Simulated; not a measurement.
# Bi8Th4, PBE: a self-consistent calculation at fixed positions

Program: an electronic-structure code (development build), plane waves with its own PAW datasets. The cell is disordered. It was generated, and needn't be a real material.

## Input

Lengths are in Å, energies in eV and positions fractional. Keys for the starting density, mixing and convergence are left out.

```yaml
crystal:
  lattice:
    - [7.113572, 0.242289, 0.421545]
    - [0.443322, 6.9224, 0.088952]
    - [-0.263267, -0.775222, 8.129658]
  atoms:
    - { symbol: Bi, position: [0.435508, 0.600401, 0.140545] }
    - { symbol: Bi, position: [0.148671, 0.020176, 0.682609] }
    - { symbol: Bi, position: [0.571125, 0.979124, 0.11971] }
    - { symbol: Bi, position: [0.118533, 0.593377, 0.633678] }
    - { symbol: Bi, position: [0.317351, 0.291116, 0.913683] }
    - { symbol: Bi, position: [0.766902, 0.325671, 0.162656] }
    - { symbol: Bi, position: [0.772855, 0.974833, 0.807827] }
    - { symbol: Bi, position: [0.468557, 0.362971, 0.426789] }
    - { symbol: Th, position: [0.147065, 0.096026, 0.291019] }
    - { symbol: Th, position: [0.708841, 0.443666, 0.756355] }
    - { symbol: Th, position: [0.543619, 0.82755, 0.490276] }
    - { symbol: Th, position: [0.993521, 0.682852, 0.054462] }
kpoints:
  mp_grid: { grid: [3, 3, 3], shift: [0.0, 0.5, 0.5] }
magnetization:
  spin_polarized: false
scf:
  occupations: { method: fermi_dirac }
  lower_state_search: "off"
hamiltonian:
  pseudopotentials: { kind: paw }
  xc: pbe
basis:
  ecutwfc: 420
```

## Result

- Free energy: -152103.9589 eV per cell, -12675.3299 eV per atom (its zero depends on the PAW datasets)
- Energy extrapolated to zero smearing: -152103.7661 eV per cell
- Valence electrons: 168
- k-points at the start of the run: 14
- Spin: not polarised

Electrons near each atom are the smooth valence density's integral over a sphere (radii in Å: Bi 1.40, Th 1.40). The spheres may overlap, only waves up to 11 Å⁻¹ are summed, and the values aren't ionic charges.

| Atom | Electrons |
|---|---|
| Bi 1 | 13.06 |
| Bi 2 | 12.99 |
| Bi 3 | 13.03 |
| Bi 4 | 12.85 |
| Bi 5 | 12.93 |
| Bi 6 | 13.05 |
| Bi 7 | 13.02 |
| Bi 8 | 13.01 |
| Th 9 | 8.51 |
| Th 10 | 8.51 |
| Th 11 | 8.52 |
| Th 12 | 8.53 |

Long-wave Fourier components of the smooth valence density, as the integral over the cell of the density times exp(-iG·r), in electrons:

| h k l | d, Å | Re | Im |
|---|---|---|---|
| 0 0 1 | 8.138 | 12.5 | 1.16 |
| 1 0 0 | 7.092 | -17.8 | -2.91 |
| 0 1 0 | 6.878 | -0.97 | -8.76 |
| 0 1 -1 | 5.493 | 5.79 | -11.2 |
| 1 0 1 | 5.433 | 2.61 | 36.8 |
| 1 0 -1 | 5.264 | -6.65 | -9.62 |
| 1 1 0 | 5.206 | 5.44 | 12.3 |
| 0 1 1 | 5.042 | -3.25 | 3.41 |
| 1 -1 0 | 4.706 | 7.65 | -1.85 |
| 1 1 -1 | 4.472 | 6.02 | 16.1 |
| 1 1 1 | 4.304 | -19.2 | -0.20 |
| 1 -1 1 | 4.224 | 0.66 | 14.7 |
| 0 0 2 | 4.069 | -11.2 | -22.9 |
| 1 -1 -1 | 3.939 | -8.35 | -1.56 |

This state isn't known to be the ground state.
